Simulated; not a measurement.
# V2Zn2Si2, BLYP: a self-consistent calculation at fixed positions

Program: an electronic-structure code (development build), plane waves with its own PAW datasets. The cell is a known structure type with other elements put in, at an estimated volume. It was generated, and needn't be a real material.

## Input

Lengths are in Å, energies in eV and positions fractional. Keys for the starting density, mixing and convergence are left out.

```yaml
crystal:
  lattice:
    - [3.668093, 0.0, 0.0]
    - [0.0, 3.668093, 0.0]
    - [0.0, 0.0, 7.159482]
  atoms:
    - { symbol: V, position: [0.0, 0.0, 0.0] }
    - { symbol: V, position: [0.5, 0.5, 0.0] }
    - { symbol: Zn, position: [0.5, 0.0, 0.64] }
    - { symbol: Zn, position: [0.0, 0.5, 0.36] }
    - { symbol: Si, position: [0.5, 0.0, 0.255] }
    - { symbol: Si, position: [0.0, 0.5, 0.745] }
kpoints:
  mp_grid: { grid: [5, 5, 3], shift: [0.0, 0.0, 0.5] }
magnetization:
  spin_polarized: false
scf:
  occupations: { method: gaussian, width: 0.1796 }
  lower_state_search: "off"
hamiltonian:
  pseudopotentials: { kind: paw }
  xc: blyp
basis:
  ecutwfc: 420
```

## Result

- Free energy: -13773.1952 eV per cell, -2295.5325 eV per atom (its zero depends on the PAW datasets)
- Energy extrapolated to zero smearing: -13773.1670 eV per cell
- Valence electrons: 58
- k-points at the start of the run: 12
- Spin: not polarised

Electrons near each atom are the smooth valence density's integral over a sphere (radii in Å: V 1.40, Zn 1.40, Si 1.40). The spheres may overlap, only waves up to 11 Å⁻¹ are summed, and the values aren't ionic charges.

| Atom | Electrons |
|---|---|
| V 1 | 12.40 |
| V 2 | 12.40 |
| Zn 3 | 11.15 |
| Zn 4 | 11.15 |
| Si 5 | 3.46 |
| Si 6 | 3.46 |

Long-wave Fourier components of the smooth valence density, as its integral over the cell times exp(-iG·r), in electrons:

| h k l | d, Å | Re | Im |
|---|---|---|---|
| 0 0 1 | 7.160 | 9.41 | 0.00 |
| 0 0 2 | 3.580 | 12.1 | 0.00 |
| 0 1 1 | 3.265 | 0.00 | 10.8 |
| 0 1 -1 | 3.265 | 0.00 | -10.8 |
| 1 0 1 | 3.265 | 0.00 | -10.8 |
| 1 0 -1 | 3.265 | 0.00 | 10.8 |
| 1 1 0 | 2.594 | -1.98 | 0.00 |
| 1 -1 0 | 2.594 | -1.98 | 0.00 |
| 0 1 2 | 2.562 | 0.00 | -15.0 |
| 0 1 -2 | 2.562 | 0.00 | 15.0 |
| 1 0 2 | 2.562 | 0.00 | 15.0 |
| 1 0 -2 | 2.562 | 0.00 | -15.0 |
| 1 1 1 | 2.439 | 23.5 | 0.00 |
| 1 1 -1 | 2.439 | 23.5 | 0.00 |

This state isn't known to be the ground state.
